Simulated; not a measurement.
# S8EuMo6, PBE: a self-consistent calculation at fixed positions

Program: an electronic-structure code (development build), plane waves with its own PAW datasets. The cell is disordered. It was generated, and needn't be a real material.

## Input

Lengths are in Å, energies in eV and positions fractional. Keys for the starting density, mixing and convergence are left out.

```yaml
crystal:
  lattice:
    - [5.707897, 0.415309, -1.389577]
    - [0.647473, 7.374713, 0.916506]
    - [-0.331956, -0.146069, 7.115577]
  atoms:
    - { symbol: S, position: [0.519377, 0.827668, 0.248746] }
    - { symbol: S, position: [0.145891, 0.822142, 0.30623] }
    - { symbol: Eu, position: [0.406572, 0.449575, 0.563667] }
    - { symbol: S, position: [0.201786, 0.200862, 0.286547] }
    - { symbol: S, position: [0.123196, 0.007406, 0.743943] }
    - { symbol: S, position: [0.933552, 0.354546, 0.665244] }
    - { symbol: S, position: [0.692769, 0.879287, 0.970328] }
    - { symbol: S, position: [0.9498, 0.413538, 0.987647] }
    - { symbol: S, position: [0.985314, 0.073409, 0.013919] }
    - { symbol: Mo, position: [0.193582, 0.691963, 0.981162] }
    - { symbol: Mo, position: [0.91436, 0.710561, 0.557652] }
    - { symbol: Mo, position: [0.800346, 0.081522, 0.323554] }
    - { symbol: Mo, position: [0.671611, 0.483873, 0.217963] }
    - { symbol: Mo, position: [0.361172, 0.230864, 0.968712] }
    - { symbol: Mo, position: [0.477366, 0.946865, 0.580775] }
kpoints:
  mp_grid: { grid: [3, 3, 3], shift: [0.5, 0.0, 0.0] }
magnetization:
  spin_polarized: false
scf:
  occupations: { method: fermi_dirac }
  lower_state_search: "off"
hamiltonian:
  pseudopotentials: { kind: paw }
  xc: pbe
basis:
  ecutwfc: 420
```

## Result

- Free energy: -45702.8563 eV per cell, -3046.8571 eV per atom (its zero depends on the PAW datasets)
- Energy extrapolated to zero smearing: -45702.2228 eV per cell
- Valence electrons: 149
- k-points at the start of the run: 14
- Spin: not polarised

Electrons near each atom are the smooth valence density's integral over a sphere (radii in Å: S 1.32, Eu 1.40, Mo 1.40). The spheres may overlap, only waves up to 11 Å⁻¹ are summed, and the values aren't ionic charges.

| Atom | Electrons |
|---|---|
| S 1 | 5.43 |
| S 2 | 5.42 |
| Eu 3 | 14.68 |
| S 4 | 5.37 |
| S 5 | 5.34 |
| S 6 | 5.27 |
| S 7 | 5.23 |
| S 8 | 5.34 |
| S 9 | 5.46 |
| Mo 10 | 12.28 |
| Mo 11 | 12.34 |
| Mo 12 | 12.34 |
| Mo 13 | 12.26 |
| Mo 14 | 12.31 |
| Mo 15 | 12.31 |

Long-wave Fourier components of the smooth valence density, as its integral over the cell times exp(-iG·r), in electrons:

| h k l | d, Å | Re | Im |
|---|---|---|---|
| 0 1 0 | 7.328 | 2.14 | 1.89 |
| 0 0 1 | 6.767 | -5.20 | -7.49 |
| 1 0 0 | 5.577 | -3.75 | -4.63 |
| 0 1 1 | 5.361 | -3.38 | -9.79 |
| 1 0 -1 | 5.118 | -8.59 | -13.1 |
| 1 1 0 | 4.825 | 1.37 | 9.15 |
| 0 1 -1 | 4.657 | 2.33 | -5.31 |
| 1 1 -1 | 4.278 | 8.76 | 9.95 |
| 1 -1 0 | 4.131 | 4.74 | -5.25 |
| 1 -1 -1 | 4.118 | -7.10 | -0.01 |
| 1 0 1 | 3.785 | 22.3 | -8.68 |
| 0 2 0 | 3.664 | 5.69 | 3.86 |
| 1 1 1 | 3.653 | -4.12 | -17.4 |
| 0 2 1 | 3.430 | -24.3 | -11.8 |

This state isn't known to be the ground state.
